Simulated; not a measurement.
# O4Mo2, r2SCANh: a self-consistent calculation at fixed positions

Program: an electronic-structure code (development build), plane waves with its own PAW datasets. The cell is strained, with displaced atoms. It was generated, and needn't be a real material.

## Input

Lengths are in Å, energies in eV and positions fractional. Keys for the starting density, mixing and convergence are left out.

```yaml
crystal:
  lattice:
    - [4.8577, 0.000339, 0.004764]
    - [0.000339, 4.832627, 0.005318]
    - [0.002765, 0.003087, 2.815965]
  atoms:
    - { symbol: O, position: [0.309969, 0.30819, 0.009837] }
    - { symbol: O, position: [0.185337, 0.807028, 0.479368] }
    - { symbol: O, position: [0.700394, 0.696916, 0.988547] }
    - { symbol: O, position: [0.810673, 0.194335, 0.519431] }
    - { symbol: Mo, position: [0.00595, 0.001015, 0.983874] }
    - { symbol: Mo, position: [0.50953, 0.501752, 0.520749] }
kpoints:
  mp_grid: { grid: [3, 3, 4], shift: [0, 0, 0] }
magnetization:
  spin_polarized: false
scf:
  occupations: { method: fermi_dirac }
hamiltonian:
  pseudopotentials: { kind: paw }
  xc: r2scanh
basis:
  ecutwfc: 500
```

## Result

The hybrid ran on the mesh above. Its free energy and density were then corrected to a 4×4×6 mesh, by adding the change that an r2SCAN run showed between the two meshes.

- Free energy: -12207.7711 eV per cell, -2034.6285 eV per atom (its zero depends on the PAW datasets)
- Valence electrons: 52
- k-points at the start of the run: 19
- Spin: not polarised

Electrons near each atom are the smooth valence density's integral over a sphere (radii in Å: O 0.95, Mo 1.40). The spheres may overlap, only waves up to 11 Å⁻¹ are summed, and the values aren't ionic charges.

| Atom | Electrons |
|---|---|
| O 1 | 5.85 |
| O 2 | 5.88 |
| O 3 | 5.87 |
| O 4 | 5.87 |
| Mo 5 | 13.58 |
| Mo 6 | 13.42 |

Long-wave Fourier components of the smooth valence density, as the integral over the cell of the density times exp(-iG·r), in electrons:

| h k l | d, Å | Re | Im |
|---|---|---|---|
| 1 0 0 | 4.858 | 0.51 | 0.41 |
| 0 1 0 | 4.833 | 0.04 | 0.08 |
| 1 1 0 | 3.426 | 19.2 | -0.53 |
| 1 -1 0 | 3.426 | 19.6 | -0.97 |
| 0 0 1 | 2.816 | 0.07 | 1.66 |
| 1 0 1 | 2.438 | 4.98 | -0.72 |
| 0 1 1 | 2.435 | 7.02 | -0.24 |
| 1 0 -1 | 2.434 | 7.73 | -0.34 |
| 0 1 -1 | 2.431 | 6.17 | 0.14 |
| 2 0 0 | 2.429 | 0.65 | -0.93 |
| 0 2 0 | 2.416 | 0.31 | 0.03 |
| 1 1 1 | 2.179 | -11.4 | 1.44 |
| 1 -1 -1 | 2.175 | 12.1 | -1.16 |
| 1 -1 1 | 2.175 | 11.1 | 1.29 |

This state isn't known to be the ground state.
